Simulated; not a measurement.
# S16Tl8Au4P4, PBE: a self-consistent calculation at fixed positions

Program: an electronic-structure code (development build), plane waves with its own PAW datasets. The cell is a slab in vacuum. It was generated, and needn't be a real material.

## Input

Lengths are in Å, energies in eV and positions fractional. Keys for the starting density, mixing and convergence are left out.

```yaml
crystal:
  lattice:
    - [11.037662, 0.0, 0.0]
    - [0.118579, -6.742891, 0.0]
    - [0.0, 0.0, 26.91515215]
  atoms:
    - { symbol: S, position: [0.478952, 0.481937, 0.45174399] }
    - { symbol: S, position: [0.802217, 0.471205, 0.65671093] }
    - { symbol: S, position: [0.916326, 0.979227, 0.38998855] }
    - { symbol: S, position: [0.238077, 0.994157, 0.59240081] }
    - { symbol: S, position: [0.917833, 0.522091, 0.39048105] }
    - { symbol: S, position: [0.246397, 0.498341, 0.59126799] }
    - { symbol: S, position: [0.478466, 0.99593, 0.45091633] }
    - { symbol: S, position: [0.795874, 0.986735, 0.65392426] }
    - { symbol: Tl, position: [0.271613, 0.245124, 0.37375149] }
    - { symbol: Tl, position: [0.585702, 0.231303, 0.57675796] }
    - { symbol: Tl, position: [0.114447, 0.742537, 0.46459211] }
    - { symbol: Tl, position: [0.438724, 0.72348, 0.66568347] }
    - { symbol: S, position: [0.798926, 0.256239, 0.47581638] }
    - { symbol: S, position: [0.123762, 0.240803, 0.68419276] }
    - { symbol: S, position: [0.591652, 0.75173, 0.35988544] }
    - { symbol: S, position: [0.915753, 0.730235, 0.56643526] }
    - { symbol: Au, position: [0.040376, 0.499549, 0.32082004] }
    - { symbol: Au, position: [0.362137, 0.47546, 0.52459636] }
    - { symbol: Au, position: [0.033411, 0.009489, 0.31580724] }
    - { symbol: Au, position: [0.349985, 0.993959, 0.52168601] }
    - { symbol: P, position: [0.939951, 0.236086, 0.42969135] }
    - { symbol: P, position: [0.26238, 0.228862, 0.63729642] }
    - { symbol: P, position: [0.448816, 0.733247, 0.41343745] }
    - { symbol: P, position: [0.767868, 0.742291, 0.61240149] }
    - { symbol: Tl, position: [0.65062, 0.25233, 0.36882944] }
    - { symbol: Tl, position: [0.976819, 0.246876, 0.56801374] }
    - { symbol: Tl, position: [0.736848, 0.730373, 0.46899605] }
    - { symbol: Tl, position: [0.051869, 0.726442, 0.67909654] }
    - { symbol: S, position: [0.115987, 0.229532, 0.46321121] }
    - { symbol: S, position: [0.427455, 0.227497, 0.66970761] }
    - { symbol: S, position: [0.279388, 0.747905, 0.37364245] }
    - { symbol: S, position: [0.594622, 0.745807, 0.5781352] }
kpoints:
  mp_grid: { grid: [2, 3, 1], shift: [0.5, 0.0, 0.0] }
magnetization:
  spin_polarized: false
scf:
  occupations: { method: fermi_dirac }
  lower_state_search: "off"
hamiltonian:
  pseudopotentials: { kind: paw }
  xc: pbe
efield:
  axis: 3
  dipole_correction: true
  amplitude: 0.216
basis:
  ecutwfc: 420
```

## Result

- Free energy: -161612.1565 eV per cell, -5050.3799 eV per atom (its zero depends on the PAW datasets)
- Energy extrapolated to zero smearing: -161611.9938 eV per cell
- Valence electrons: 296
- k-points at the start of the run: 3
- Spin: not polarised

Electrons near each atom are the smooth valence density's integral over a sphere (radii in Å: S 1.32, Tl 1.40, Au 1.40, P 1.39). The spheres may overlap, only waves up to 11 Å⁻¹ are summed, and the values aren't ionic charges.

| Atom | Electrons |
|---|---|
| S 1 | 5.56 |
| S 2 | 5.16 |
| S 3 | 5.44 |
| S 4 | 5.60 |
| S 5 | 5.35 |
| S 6 | 5.50 |
| S 7 | 5.47 |
| S 8 | 5.34 |
| Tl 9 | 11.12 |
| Tl 10 | 11.12 |
| Tl 11 | 11.13 |
| Tl 12 | 11.13 |
| S 13 | 5.43 |
| S 14 | 5.41 |
| S 15 | 5.27 |
| S 16 | 5.37 |
| Au 17 | 17.71 |
| Au 18 | 17.97 |
| Au 19 | 17.67 |
| Au 20 | 17.90 |
| P 21 | 5.36 |
| P 22 | 5.61 |
| P 23 | 5.36 |
| P 24 | 5.34 |
| Tl 25 | 11.10 |
| Tl 26 | 11.13 |
| Tl 27 | 11.13 |
| Tl 28 | 11.09 |
| S 29 | 5.30 |
| S 30 | 5.40 |
| S 31 | 5.26 |
| S 32 | 5.32 |

Long-wave Fourier components of the smooth valence density, as the integral over the cell of the density times exp(-iG·r), in electrons:

| h k l | d, Å | Re | Im |
|---|---|---|---|
| 0 0 1 | 26.915 | -219 | -6.65 |
| 0 0 2 | 13.458 | 61.0 | 4.89 |
| 1 0 0 | 11.036 | 16.1 | -33.0 |
| 1 0 1 | 10.211 | 5.30 | -3.40 |
| 1 0 -1 | 10.211 | 1.57 | 50.6 |
| 0 0 3 | 8.972 | 43.7 | 4.85 |
| 1 0 2 | 8.534 | -40.0 | 17.9 |
| 1 0 -2 | 8.534 | -32.4 | -32.0 |
| 1 0 3 | 6.962 | 45.1 | 2.93 |
| 1 0 -3 | 6.962 | 32.0 | 3.49 |
| 0 1 0 | 6.743 | -2.44 | -2.63 |
| 0 0 4 | 6.729 | -36.0 | -14.5 |
| 0 1 1 | 6.541 | -7.50 | 1.53 |
| 0 1 -1 | 6.541 | 11.1 | 5.12 |

This state isn't known to be the ground state.
